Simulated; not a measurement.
# Ag4Cd8Au4, r2SCAN: a self-consistent calculation at fixed positions

Program: an electronic-structure code (development build), plane waves with its own PAW datasets. The cell is a slab in vacuum. It was generated, and needn't be a real material.

## Input

Lengths are in Å, energies in eV and positions fractional. Keys for the starting density, mixing and convergence are left out.

```yaml
crystal:
  lattice:
    - [4.641975, 0.0, 0.0]
    - [-2.410755, 7.79729, 0.0]
    - [0.0, 0.0, 24.71176467]
  atoms:
    - { symbol: Ag, position: [0.964059, 0.059451, 0.34396572] }
    - { symbol: Ag, position: [0.67288, 0.504973, 0.42609342] }
    - { symbol: Ag, position: [0.39521, 0.965193, 0.51837275] }
    - { symbol: Ag, position: [0.153024, 0.444856, 0.58927741] }
    - { symbol: Cd, position: [0.140226, 0.422734, 0.37472708] }
    - { symbol: Cd, position: [0.852586, 0.90251, 0.45879907] }
    - { symbol: Cd, position: [0.632605, 0.383413, 0.53662537] }
    - { symbol: Cd, position: [0.393068, 0.815407, 0.62129767] }
    - { symbol: Cd, position: [0.437824, 0.129345, 0.40672213] }
    - { symbol: Cd, position: [0.243414, 0.629178, 0.48767049] }
    - { symbol: Cd, position: [0.942787, 0.068753, 0.57772585] }
    - { symbol: Cd, position: [0.723856, 0.564741, 0.65603428] }
    - { symbol: Au, position: [0.303799, 0.78875, 0.38280048] }
    - { symbol: Au, position: [0.084707, 0.256697, 0.4618912] }
    - { symbol: Au, position: [0.734806, 0.690998, 0.54334139] }
    - { symbol: Au, position: [0.473738, 0.155084, 0.63675831] }
kpoints:
  mp_grid: { grid: [4, 3, 1], shift: [0.5, 0.5, 0.0] }
magnetization:
  spin_polarized: false
scf:
  occupations: { method: methfessel_paxton, width: 0.015 }
  lower_state_search: "off"
hamiltonian:
  pseudopotentials: { kind: paw }
  xc: r2scan
efield:
  axis: 3
  dipole_correction: true
basis:
  ecutwfc: 500
```

## Result

- Free energy: -149210.8647 eV per cell, -9325.6790 eV per atom (its zero depends on the PAW datasets)
- Energy extrapolated to zero smearing: -149210.8648 eV per cell
- Valence electrons: 312
- k-points at the start of the run: 6
- Spin: not polarised

Electrons near each atom are the smooth valence density's integral over a sphere (radii in Å: Ag 1.40, Cd 1.40, Au 1.40). The spheres may overlap, only waves up to 11 Å⁻¹ are summed, and the values aren't ionic charges.

| Atom | Electrons |
|---|---|
| Ag 1 | 17.94 |
| Ag 2 | 18.07 |
| Ag 3 | 18.13 |
| Ag 4 | 18.08 |
| Cd 5 | 18.84 |
| Cd 6 | 18.82 |
| Cd 7 | 18.93 |
| Cd 8 | 18.73 |
| Cd 9 | 18.85 |
| Cd 10 | 18.89 |
| Cd 11 | 18.73 |
| Cd 12 | 18.62 |
| Au 13 | 17.77 |
| Au 14 | 17.97 |
| Au 15 | 18.08 |
| Au 16 | 17.77 |

Long-wave Fourier components of the smooth valence density, as the integral over the cell of the density times exp(-iG·r), in electrons:

| h k l | d, Å | Re | Im |
|---|---|---|---|
| 0 0 1 | 24.712 | -257 | 2.69 |
| 0 0 2 | 12.356 | 127 | -2.08 |
| 0 0 3 | 8.237 | -0.90 | -1.46 |
| 0 1 0 | 7.797 | -1.40 | -0.54 |
| 0 1 1 | 7.436 | -7.07 | -13.4 |
| 0 1 -1 | 7.436 | 12.1 | 10.7 |
| 0 1 2 | 6.594 | 6.79 | 16.6 |
| 0 1 -2 | 6.594 | -16.3 | -4.78 |
| 0 0 4 | 6.178 | -58.2 | 4.08 |
| 0 1 3 | 5.663 | 0.56 | -8.38 |
| 0 1 -3 | 5.663 | 11.0 | -13.3 |
| 0 0 5 | 4.942 | 44.9 | -2.28 |
| 0 1 4 | 4.842 | -6.92 | 2.26 |
| 0 1 -4 | 4.842 | -1.12 | 26.7 |

This state isn't known to be the ground state.
